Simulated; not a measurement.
# Ge4La4, BLYP with spin-orbit coupling: a self-consistent calculation at fixed positions

Program: an electronic-structure code (development build), plane waves with its own PAW datasets. The cell is strained, with displaced atoms. It was generated, and needn't be a real material.

## Input

Lengths are in Å, energies in eV and positions fractional. Keys for the starting density, mixing and convergence are left out.

```yaml
crystal:
  lattice:
    - [4.475299, 2.7e-05, -0.00012]
    - [2.237608, -6.75637, -0.000263]
    - [0.000177, -0.000199, -6.62079]
  atoms:
    - { symbol: Ge, position: [0.388376, 0.195989, 0.419883] }
    - { symbol: Ge, position: [0.628056, 0.791584, 0.94006] }
    - { symbol: Ge, position: [0.586979, 0.807412, 0.561671] }
    - { symbol: Ge, position: [0.435343, 0.195458, 0.032448] }
    - { symbol: La, position: [0.059747, 0.891898, 0.260921] }
    - { symbol: La, position: [0.963551, 0.113678, 0.756057] }
    - { symbol: La, position: [0.233189, 0.531841, 0.715058] }
    - { symbol: La, position: [0.7904, 0.445445, 0.239381] }
kpoints:
  mp_grid: { grid: [4, 3, 3], shift: [0.0, 0.0, 0.0] }
magnetization:
  noncollinear: true
  spin_orbit: true
scf:
  occupations: { method: fermi_dirac }
hamiltonian:
  pseudopotentials: { kind: paw_fr }
  xc: blyp
basis:
  ecutwfc: 420
```

## Result

- Free energy: -42323.8472 eV per cell, -5290.4809 eV per atom (its zero depends on the PAW datasets)
- Energy extrapolated to zero smearing: -42323.7609 eV per cell
- Valence electrons: 100
- k-points at the start of the run: 19
- Spin: spinor wavefunctions, with every site's spin moment under 0.01 μB

Electrons near each atom are the smooth valence density's integral over a sphere (radii in Å: Ge 1.40, La 1.40). The spheres may overlap, only waves up to 11 Å⁻¹ are summed, and the values aren't ionic charges.

| Atom | Electrons |
|---|---|
| Ge 1 | 13.15 |
| Ge 2 | 13.07 |
| Ge 3 | 13.14 |
| Ge 4 | 13.15 |
| La 5 | 8.35 |
| La 6 | 8.35 |
| La 7 | 8.33 |
| La 8 | 8.33 |

Long-wave Fourier components of the smooth valence density, as its integral over the cell times exp(-iG·r), in electrons:

| h k l | d, Å | Re | Im |
|---|---|---|---|
| 0 1 0 | 6.756 | 13.1 | -1.24 |
| 0 0 1 | 6.621 | -0.20 | 0.61 |
| 0 1 1 | 4.729 | -10.6 | -1.98 |
| 0 1 -1 | 4.729 | 11.2 | -1.47 |
| 1 0 0 | 4.248 | -22.6 | 1.21 |
| 1 1 0 | 4.248 | -23.8 | 0.52 |
| 1 1 1 | 3.576 | 2.02 | 1.49 |
| 1 0 1 | 3.576 | -3.05 | 4.82 |
| 1 0 -1 | 3.575 | 0.94 | 6.41 |
| 1 1 -1 | 3.575 | -2.38 | 3.57 |
| 0 2 0 | 3.378 | -23.3 | 0.06 |
| 0 0 2 | 3.310 | 11.9 | 2.88 |
| 1 -1 0 | 3.175 | 12.4 | -0.68 |
| 1 2 0 | 3.175 | 13.0 | -1.22 |

This state isn't known to be the ground state.
